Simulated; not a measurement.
# TiHg2, revPBE with spin-orbit coupling: a self-consistent calculation at fixed positions

Program: an electronic-structure code (development build), plane waves with its own PAW datasets. The cell is a known structure type with other elements put in, at an estimated volume. It was generated, and needn't be a real material.

## Input

Lengths are in Å, energies in eV and positions fractional. Keys for the starting density, mixing and convergence are left out.

```yaml
crystal:
  lattice:
    - [0.0, 3.177172, 3.177172]
    - [3.177172, 0.0, 3.177172]
    - [3.177172, 3.177172, 0.0]
  atoms:
    - { symbol: Ti, position: [0.0, 0.0, 0.0] }
    - { symbol: Hg, position: [0.25, 0.25, 0.25] }
    - { symbol: Hg, position: [0.75, 0.75, 0.75] }
kpoints:
  mp_grid: { grid: [5, 5, 5], shift: [0.0, 0.0, 0.0] }
magnetization:
  noncollinear: true
  spin_orbit: true
scf:
  occupations: { method: fermi_dirac }
hamiltonian:
  pseudopotentials: { kind: paw_fr }
  xc: revpbe
basis:
  ecutwfc: 420
```

## Result

- Free energy: -30230.8996 eV per cell, -10076.9665 eV per atom (its zero depends on the PAW datasets)
- Energy extrapolated to zero smearing: -30230.8559 eV per cell
- Valence electrons: 52
- k-points at the start of the run: 10
- Spin: spinor wavefunctions, with every site's spin moment under 0.01 μB

Electrons near each atom are the smooth valence density's integral over a sphere (radii in Å: Ti 1.40, Hg 1.40). The spheres may overlap, only waves up to 11 Å⁻¹ are summed, and the values aren't ionic charges.

| Atom | Electrons |
|---|---|
| Ti 1 | 10.87 |
| Hg 2 | 18.75 |
| Hg 3 | 18.75 |

Long-wave Fourier components of the smooth valence density, as its integral over the cell times exp(-iG·r), in electrons:

| h k l | d, Å | Re | Im |
|---|---|---|---|
| 0 0 1 | 3.669 | 8.29 | 0.00 |
| 0 1 0 | 3.669 | 8.29 | 0.00 |
| 1 0 0 | 3.669 | 8.29 | 0.00 |
| 1 1 1 | 3.669 | 8.29 | 0.00 |
| 0 1 1 | 3.177 | -18.5 | 0.00 |
| 1 0 1 | 3.177 | -18.5 | 0.00 |
| 1 1 0 | 3.177 | -18.5 | 0.00 |
| 0 1 -1 | 2.247 | 23.8 | 0.00 |
| 1 0 -1 | 2.247 | 23.8 | 0.00 |
| 1 1 2 | 2.247 | 23.8 | 0.00 |
| 1 2 1 | 2.247 | 23.8 | 0.00 |
| 1 -1 0 | 2.247 | 23.8 | 0.00 |
| 2 1 1 | 2.247 | 23.8 | 0.00 |
| 1 1 -1 | 1.916 | 4.55 | 0.00 |

This state isn't known to be the ground state.
